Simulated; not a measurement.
# Ir6Mo2, a composed functional: a self-consistent calculation at fixed positions

Program: an electronic-structure code (development build), plane waves with its own PAW datasets. The cell is strained, with displaced atoms. It was generated, and needn't be a real material.

## Input

Lengths are in Å, energies in eV and positions fractional. Keys for the starting density, mixing and convergence are left out.

```yaml
crystal:
  lattice:
    - [2.802119, 5.073558, 0.169681]
    - [-2.683507, 5.005077, -0.047925]
    - [0.173903, 0.056178, 4.200489]
  atoms:
    - { symbol: Ir, position: [0.857161, 0.800942, 0.236248] }
    - { symbol: Ir, position: [0.121857, 0.729807, 0.718811] }
    - { symbol: Ir, position: [0.291385, 0.840326, 0.287627] }
    - { symbol: Ir, position: [0.121757, 0.186701, 0.804812] }
    - { symbol: Ir, position: [0.835382, 0.303204, 0.299363] }
    - { symbol: Ir, position: [0.656356, 0.155904, 0.714036] }
    - { symbol: Mo, position: [0.325841, 0.378124, 0.203855] }
    - { symbol: Mo, position: [0.683214, 0.631347, 0.714803] }
kpoints:
  mp_grid: { grid: [2, 2, 3], shift: [0, 0, 0] }
magnetization:
  spin_polarized: false
scf:
  occupations: { method: gaussian, width: 0.0758 }
hamiltonian:
  pseudopotentials: { kind: paw }
  xc: { preset: r2scan0, exx: 0.301 }
basis:
  ecutwfc: 500
```

## Result

The hybrid ran on the mesh above. Its free energy and density were then corrected to a 4×4×4 mesh, by adding the change that an r2SCAN run showed between the two meshes.

- Free energy: -81593.2192 eV per cell, -10199.1524 eV per atom (its zero depends on the PAW datasets)
- Valence electrons: 130
- k-points at the start of the run: 8
- Spin: not polarised

Electrons near each atom are the smooth valence density's integral over a sphere (radii in Å: Ir 1.40, Mo 1.40). The spheres may overlap, only waves up to 11 Å⁻¹ are summed, and the values aren't ionic charges.

| Atom | Electrons |
|---|---|
| Ir 1 | 16.52 |
| Ir 2 | 16.75 |
| Ir 3 | 16.58 |
| Ir 4 | 16.42 |
| Ir 5 | 16.74 |
| Ir 6 | 16.51 |
| Mo 7 | 12.86 |
| Mo 8 | 12.94 |

Long-wave Fourier components of the smooth valence density, as its integral over the cell times exp(-iG·r), in electrons:

| h k l | d, Å | Re | Im |
|---|---|---|---|
| 1 1 0 | 5.037 | 11.8 | 2.27 |
| 1 0 0 | 4.854 | 14.7 | 1.93 |
| 0 1 0 | 4.763 | 3.09 | 1.65 |
| 0 0 1 | 4.189 | -6.16 | -0.14 |
| 1 0 1 | 3.310 | -0.11 | -6.43 |
| 1 1 1 | 3.260 | -7.99 | -0.30 |
| 0 1 -1 | 3.241 | -5.64 | -7.60 |
| 1 1 -1 | 3.184 | -7.37 | 3.86 |
| 0 1 1 | 3.058 | 5.19 | -1.44 |
| 1 0 -1 | 3.049 | 3.13 | -6.37 |
| 2 1 0 | 2.891 | -2.71 | -7.66 |
| 1 2 0 | 2.833 | -4.04 | 0.93 |
| 1 -1 0 | 2.735 | -3.84 | -6.13 |
| 2 2 0 | 2.518 | -29.0 | -3.46 |

This state isn't known to be the ground state.
